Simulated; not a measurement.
# SnMn, RPBE: a self-consistent calculation at fixed positions

Program: an electronic-structure code (development build), plane waves with its own PAW datasets. The cell is a crystal's, with a point defect. It was generated, and needn't be a real material.

## Input

Lengths are in Å, energies in eV and positions fractional. Keys for the starting density, mixing and convergence are left out.

```yaml
crystal:
  lattice:
    - [0.204883, 3.18824, 3.209973]
    - [3.252017, 0.160139, 3.254716]
    - [3.292093, 3.273059, 0.120063]
  atoms:
    - { symbol: Sn, position: [0.945273, 0.029768, 0.00887] }
    - { symbol: Mn, position: [0.766317, 0.777987, 0.699243] }
kpoints:
  mp_grid: { grid: [5, 5, 5], shift: [0.5, 0.0, 0.5] }
magnetization:
  spin_polarized: false
scf:
  occupations: { method: fermi_dirac }
  lower_state_search: "off"
hamiltonian:
  pseudopotentials: { kind: paw }
  xc: rpbe
basis:
  ecutwfc: 420
```

## Result

- Free energy: -9933.0063 eV per cell, -4966.5032 eV per atom (its zero depends on the PAW datasets)
- Energy extrapolated to zero smearing: -9932.8744 eV per cell
- Valence electrons: 29
- k-points at the start of the run: 63
- Spin: not polarised

Electrons near each atom are the smooth valence density's integral over a sphere (radii in Å: Sn 1.40, Mn 1.40). The spheres may overlap, only waves up to 11 Å⁻¹ are summed, and the values aren't ionic charges.

| Atom | Electrons |
|---|---|
| Sn 1 | 12.24 |
| Mn 2 | 14.10 |

Long-wave Fourier components of the smooth valence density, as its integral over the cell times exp(-iG·r), in electrons:

| h k l | d, Å | Re | Im |
|---|---|---|---|
| 1 1 1 | 3.840 | 10.2 | -10.8 |
| 0 0 1 | 3.652 | 5.79 | 10.4 |
| 0 1 0 | 3.589 | 11.2 | 9.48 |
| 1 0 0 | 3.523 | 9.84 | 14.4 |
| 1 1 0 | 3.169 | -1.89 | 4.26 |
| 0 1 1 | 3.159 | -2.34 | -3.60 |
| 1 0 1 | 3.143 | -2.30 | 0.08 |
| 1 1 2 | 2.319 | 14.3 | 3.32 |
| 1 2 1 | 2.296 | 14.7 | -1.68 |
| 2 1 1 | 2.255 | 14.0 | 2.12 |
| 0 1 -1 | 2.208 | 13.1 | -4.69 |
| 1 0 -1 | 2.183 | 12.9 | -1.09 |
| 1 -1 0 | 2.148 | 13.1 | 3.52 |
| 1 2 2 | 1.979 | 3.62 | 6.57 |

This state isn't known to be the ground state.
